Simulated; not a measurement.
# N, a composed functional: a self-consistent calculation at fixed positions

Program: an electronic-structure code (development build), plane waves with its own PAW datasets. The cell is a known structure type with other elements put in, then strained and with its atoms displaced. It was generated, and needn't be a real material.

## Input

Lengths are in Å, energies in eV and positions fractional. Keys for the starting density, mixing and convergence are left out.

```yaml
crystal:
  lattice:
    - [-0.061005, 1.661091, 1.646516]
    - [1.630559, 0.006531, 1.578979]
    - [1.650598, 1.613593, -0.013508]
  atoms:
    - { symbol: "N", position: [0.026874, 0.983447, 0.015775] }
kpoints:
  mp_grid: { grid: [9, 9, 9], shift: [0.5, 0.0, 0.5] }
magnetization:
  spin_polarized: false
scf:
  occupations: { method: cold, width: 0.0913 }
  lower_state_search: "off"
hamiltonian:
  pseudopotentials: { kind: paw }
  xc: { exchange: pbe, correlation: lyp }
basis:
  ecutwfc: 420
```

## Result

- Free energy: -379.8030 eV per cell, -379.8030 eV per atom (its zero depends on the PAW datasets)
- Energy extrapolated to zero smearing: -379.8029 eV per cell
- Valence electrons: 5
- k-points at the start of the run: 365
- Spin: not polarised

Electrons near each atom are the smooth valence density's integral over a sphere (radii in Å: N 1.02). The spheres may overlap, only waves up to 11 Å⁻¹ are summed, and the values aren't ionic charges.

| Atom | Electrons |
|---|---|
| N 1 | 4.15 |

Long-wave Fourier components of the smooth valence density, as its integral over the cell times exp(-iG·r), in electrons:

| h k l | d, Å | Re | Im |
|---|---|---|---|
| 1 0 0 | 1.963 | 1.80 | -0.31 |
| 0 0 1 | 1.888 | 1.70 | -0.17 |
| 1 1 1 | 1.869 | 1.66 | -0.27 |
| 0 1 0 | 1.857 | 1.65 | 0.17 |
| 0 1 1 | 1.669 | 1.32 | 0.01 |
| 1 0 1 | 1.633 | 1.20 | -0.33 |
| 1 1 0 | 1.617 | 1.21 | -0.08 |
| 1 0 -1 | 1.191 | 0.45 | -0.03 |
| 1 -1 0 | 1.181 | 0.43 | -0.12 |
| 2 1 1 | 1.168 | 0.40 | -0.14 |
| 1 1 2 | 1.154 | 0.40 | -0.11 |
| 1 2 1 | 1.134 | 0.39 | -0.02 |
| 0 1 -1 | 1.131 | 0.38 | 0.08 |
| 1 -1 -1 | 1.026 | 0.22 | -0.04 |

This state isn't known to be the ground state.
